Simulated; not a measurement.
# Rb2, HSE06: a self-consistent calculation at fixed positions

Program: an electronic-structure code (development build), plane waves with its own PAW datasets. The cell is a known structure type with other elements put in, at an estimated volume. It was generated, and needn't be a real material.

## Input

Lengths are in Å, energies in eV and positions fractional. Keys for the starting density, mixing and convergence are left out.

```yaml
crystal:
  lattice:
    - [3.633492, 0.0, 0.0]
    - [1.81674, 3.1467, 0.0]
    - [0.0, 0.0, 6.852158]
  atoms:
    - { symbol: Rb, position: [0.66666, 0.66667, 0.25] }
    - { symbol: Rb, position: [0.33333, 0.33333, 0.75] }
kpoints:
  mp_grid: { grid: [3, 3, 2], shift: [0, 0, 0] }
magnetization:
  spin_polarized: false
scf:
  occupations: { method: methfessel_paxton, width: 0.0578 }
hamiltonian:
  pseudopotentials: { kind: paw }
  xc: hse06
basis:
  ecutwfc: 420
```

## Result

The hybrid ran on the mesh above. Its free energy and density were then corrected to a 6×6×3 mesh, by adding the change that a PBE run showed between the two meshes.

- Free energy: -6537.5949 eV per cell, -3268.7974 eV per atom (its zero depends on the PAW datasets)
- Valence electrons: 18
- k-points at the start of the run: 6
- Spin: not polarised

Electrons near each atom are the smooth valence density's integral over a sphere (radii in Å: Rb 1.40). The spheres may overlap, only waves up to 11 Å⁻¹ are summed, and the values aren't ionic charges.

| Atom | Electrons |
|---|---|
| Rb 1 | 7.52 |
| Rb 2 | 7.52 |

Long-wave Fourier components of the smooth valence density, as its integral over the cell times exp(-iG·r), in electrons:

| h k l | d, Å | Re | Im |
|---|---|---|---|
| 0 0 2 | 3.426 | -9.44 | 0.00 |
| 1 0 0 | 3.147 | -4.32 | 0.00 |
| 1 1 0 | 3.147 | -4.32 | 0.00 |
| 0 1 0 | 3.147 | -4.32 | 0.00 |
| 0 1 1 | 2.860 | 6.72 | 0.00 |
| 0 1 -1 | 2.860 | -6.72 | 0.00 |
| 1 0 1 | 2.860 | 6.72 | 0.00 |
| 1 0 -1 | 2.860 | -6.72 | 0.00 |
| 1 1 1 | 2.860 | -6.72 | 0.00 |
| 1 1 -1 | 2.860 | 6.72 | 0.00 |
| 0 1 2 | 2.317 | 2.72 | 0.00 |
| 0 1 -2 | 2.317 | 2.72 | 0.00 |
| 1 0 2 | 2.317 | 2.72 | 0.00 |
| 1 0 -2 | 2.317 | 2.72 | 0.00 |

This state isn't known to be the ground state.
